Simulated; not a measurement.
# Ba3BrNb2O9, PBE: a self-consistent calculation at fixed positions

Program: an electronic-structure code (development build), plane waves with its own PAW datasets. The cell is a known structure type with other elements put in, then strained and with its atoms displaced. It was generated, and needn't be a real material.

## Input

Lengths are in Å, energies in eV and positions fractional. Keys for the starting density, mixing and convergence are left out.

```yaml
crystal:
  lattice:
    - [5.802754, -0.073425, -0.035839]
    - [-2.964965, 5.195389, -0.075373]
    - [-0.043981, -0.1322, 7.075151]
  atoms:
    - { symbol: Ba, position: [0.333668, 0.673896, 0.658498] }
    - { symbol: Ba, position: [0.66977, 0.319863, 0.313725] }
    - { symbol: Ba, position: [0.003885, 0.001495, 0.007048] }
    - { symbol: Br, position: [0.975312, 0.004727, 0.500963] }
    - { symbol: Nb, position: [0.315009, 0.634664, 0.174374] }
    - { symbol: Nb, position: [0.636995, 0.333642, 0.833379] }
    - { symbol: O, position: [0.495532, 0.004879, 0.00789] }
    - { symbol: O, position: [0.008333, 0.511379, 0.00748] }
    - { symbol: O, position: [0.52471, 0.505733, 0.015339] }
    - { symbol: O, position: [0.185402, 0.364312, 0.322548] }
    - { symbol: O, position: [0.684091, 0.849464, 0.307904] }
    - { symbol: O, position: [0.167841, 0.81393, 0.329188] }
    - { symbol: O, position: [0.336929, 0.167031, 0.673845] }
    - { symbol: O, position: [0.827318, 0.643964, 0.683797] }
    - { symbol: O, position: [0.823025, 0.194837, 0.668379] }
kpoints:
  mp_grid: { grid: [4, 4, 3], shift: [0.5, 0.0, 0.0] }
magnetization:
  spin_polarized: false
scf:
  occupations: { method: fermi_dirac }
  lower_state_search: "off"
hamiltonian:
  pseudopotentials: { kind: paw }
  xc: pbe
basis:
  ecutwfc: 420
```

## Result

- Free energy: -34853.0496 eV per cell, -2323.5366 eV per atom (its zero depends on the PAW datasets)
- Energy extrapolated to zero smearing: -34852.9810 eV per cell
- Valence electrons: 117
- k-points at the start of the run: 24
- Spin: not polarised

Electrons near each atom are the smooth valence density's integral over a sphere (radii in Å: Ba 1.40, Br 1.40, Nb 1.40, O 0.95). The spheres may overlap, only waves up to 11 Å⁻¹ are summed, and the values aren't ionic charges.

| Atom | Electrons |
|---|---|
| Ba 1 | 7.38 |
| Ba 2 | 7.41 |
| Ba 3 | 7.40 |
| Br 4 | 6.29 |
| Nb 5 | 12.34 |
| Nb 6 | 12.14 |
| O 7 | 5.68 |
| O 8 | 5.75 |
| O 9 | 5.78 |
| O 10 | 5.82 |
| O 11 | 5.68 |
| O 12 | 5.66 |
| O 13 | 5.73 |
| O 14 | 5.68 |
| O 15 | 5.66 |

Long-wave Fourier components of the smooth valence density, as its integral over the cell times exp(-iG·r), in electrons:

| h k l | d, Å | Re | Im |
|---|---|---|---|
| 0 0 1 | 7.071 | 7.49 | -2.53 |
| 0 1 0 | 5.155 | -8.32 | -1.23 |
| 1 -1 0 | 5.111 | -6.16 | -1.09 |
| 1 0 0 | 5.002 | -5.90 | -0.13 |
| 0 1 -1 | 4.241 | -20.8 | -1.30 |
| 1 -1 1 | 4.156 | 11.2 | -2.20 |
| 1 0 -1 | 4.141 | 4.77 | 2.12 |
| 1 -1 -1 | 4.129 | -21.1 | -3.09 |
| 0 1 1 | 4.094 | 5.23 | 0.69 |
| 1 0 1 | 4.028 | -20.9 | -1.30 |
| 0 0 2 | 3.536 | -8.89 | -3.41 |
| 1 -2 0 | 2.990 | 12.8 | -0.52 |
| 0 1 -2 | 2.967 | -0.39 | -1.18 |
| 1 0 -2 | 2.928 | 11.3 | -0.20 |

This state isn't known to be the ground state.
